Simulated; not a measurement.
# Si4Re4, a composed functional: a self-consistent calculation at fixed positions

Program: an electronic-structure code (development build), plane waves with its own PAW datasets. The cell is a crystal's, with a point defect. It was generated, and needn't be a real material.

## Input

Lengths are in Å, energies in eV and positions fractional. Keys for the starting density, mixing and convergence are left out.

```yaml
crystal:
  lattice:
    - [4.797672, 0.006132, -0.009266]
    - [0.006132, 4.927294, -0.057717]
    - [-0.009266, -0.057717, 4.894344]
  atoms:
    - { symbol: Si, position: [0.140694, 0.141582, 0.127176] }
    - { symbol: Re, position: [0.362425, 0.872139, 0.62597] }
    - { symbol: Re, position: [0.644898, 0.355249, 0.846666] }
    - { symbol: Re, position: [0.852297, 0.636652, 0.348401] }
    - { symbol: Si, position: [0.845835, 0.842218, 0.849304] }
    - { symbol: Si, position: [0.654147, 0.166976, 0.358572] }
    - { symbol: Si, position: [0.327874, 0.646288, 0.155863] }
    - { symbol: Re, position: [0.168094, 0.344484, 0.663619] }
kpoints:
  mp_grid: { grid: [4, 4, 4], shift: [0.0, 0.5, 0.0] }
magnetization:
  spin_polarized: false
scf:
  occupations: { method: fermi_dirac }
  lower_state_search: "off"
hamiltonian:
  pseudopotentials: { kind: paw }
  xc: { exchange: r2scan, correlation: pbe }
basis:
  ecutwfc: 500
```

## Result

- Free energy: -46068.6878 eV per cell, -5758.5860 eV per atom (its zero depends on the PAW datasets)
- Energy extrapolated to zero smearing: -46068.6176 eV per cell
- Valence electrons: 76
- k-points at the start of the run: 32
- Spin: not polarised

Electrons near each atom are the smooth valence density's integral over a sphere (radii in Å: Si 1.40, Re 1.40). The spheres may overlap, only waves up to 11 Å⁻¹ are summed, and the values aren't ionic charges.

| Atom | Electrons |
|---|---|
| Si 1 | 3.58 |
| Re 2 | 13.91 |
| Re 3 | 13.95 |
| Re 4 | 13.85 |
| Si 5 | 3.73 |
| Si 6 | 3.81 |
| Si 7 | 3.74 |
| Re 8 | 14.05 |

Long-wave Fourier components of the smooth valence density, as the integral over the cell of the density times exp(-iG·r), in electrons:

| h k l | d, Å | Re | Im |
|---|---|---|---|
| 0 1 0 | 4.926 | -10.8 | -1.67 |
| 0 0 1 | 4.893 | -11.5 | 14.9 |
| 1 0 0 | 4.798 | -1.63 | -0.44 |
| 0 1 -1 | 3.513 | -13.6 | -8.46 |
| 1 1 0 | 3.441 | -7.25 | -7.75 |
| 1 -1 0 | 3.433 | -4.71 | -9.35 |
| 1 0 -1 | 3.432 | -13.6 | 16.1 |
| 0 1 1 | 3.432 | 10.5 | -7.09 |
| 1 0 1 | 3.419 | 6.86 | -0.95 |
| 1 1 -1 | 2.841 | 8.29 | -0.48 |
| 1 -1 1 | 2.829 | -1.85 | -6.90 |
| 1 -1 -1 | 2.792 | 7.93 | 1.60 |
| 1 1 1 | 2.790 | 16.0 | 10.1 |
| 0 2 0 | 2.463 | -5.81 | 11.4 |

This state isn't known to be the ground state.
